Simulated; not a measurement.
# CaCN2, r2SCAN: a self-consistent calculation at fixed positions

Program: an electronic-structure code (development build), plane waves with its own PAW datasets. The cell matches entry 1010503 of the Crystallography Open Database, at 1.047 times its volume per atom.

## Input

Lengths are in Å, energies in eV and positions fractional. Keys for the starting density, mixing and convergence are left out.

```yaml
crystal:
  lattice:
    - [1.445698, -3.593559, 0.0]
    - [0.0, 2.087582, -3.262776]
    - [3.743403, 3.593559, 0.0]
  atoms:
    - { symbol: Ca, position: [0.0, 0.0, 0.0] }
    - { symbol: C, position: [0.5, 0.5, 0.5] }
    - { symbol: "N", position: [0.37, 0.63, 0.11] }
    - { symbol: "N", position: [0.63, 0.37, 0.89] }
kpoints:
  mp_grid: { grid: [6, 6, 4], shift: [0.0, 0.0, 0.0] }
magnetization:
  spin_polarized: false
scf:
  occupations: { method: tetrahedron }
  lower_state_search: "off"
hamiltonian:
  pseudopotentials: { kind: paw }
  xc: r2scan
basis:
  ecutwfc: 500
```

## Result

- Free energy: -2836.2596 eV per cell, -709.0649 eV per atom (its zero depends on the PAW datasets)
- Valence electrons: 24
- k-points at the start of the run: 47
- Spin: not polarised

Electrons near each atom are the smooth valence density's integral over a sphere (radii in Å: Ca 1.40, C 1.06, N 1.02). The spheres may overlap, only waves up to 11 Å⁻¹ are summed, and the values aren't ionic charges.

| Atom | Electrons |
|---|---|
| Ca 1 | 8.82 |
| C 2 | 3.15 |
| N 3 | 4.55 |
| N 4 | 4.55 |

Long-wave Fourier components of the smooth valence density, as its integral over the cell times exp(-iG·r), in electrons:

| h k l | d, Å | Re | Im |
|---|---|---|---|
| 0 0 1 | 4.683 | 11.1 | 0.00 |
| 0 1 0 | 3.263 | -1.20 | 0.00 |
| 1 0 0 | 3.263 | -1.20 | 0.00 |
| 1 -1 -1 | 3.263 | -1.20 | 0.00 |
| 0 1 1 | 3.027 | 7.42 | 0.00 |
| 1 0 -1 | 3.027 | 7.42 | 0.00 |
| 1 -1 0 | 3.027 | 7.42 | 0.00 |
| 1 0 1 | 2.426 | 0.87 | 0.00 |
| 0 1 -1 | 2.426 | 0.87 | 0.00 |
| 1 -1 -2 | 2.426 | 0.86 | 0.00 |
| 0 0 2 | 2.341 | 6.93 | 0.00 |
| 0 1 2 | 2.154 | 5.56 | 0.00 |
| 1 -1 1 | 2.154 | 5.56 | 0.00 |
| 1 0 -2 | 2.154 | 5.56 | 0.00 |

This state isn't known to be the ground state.
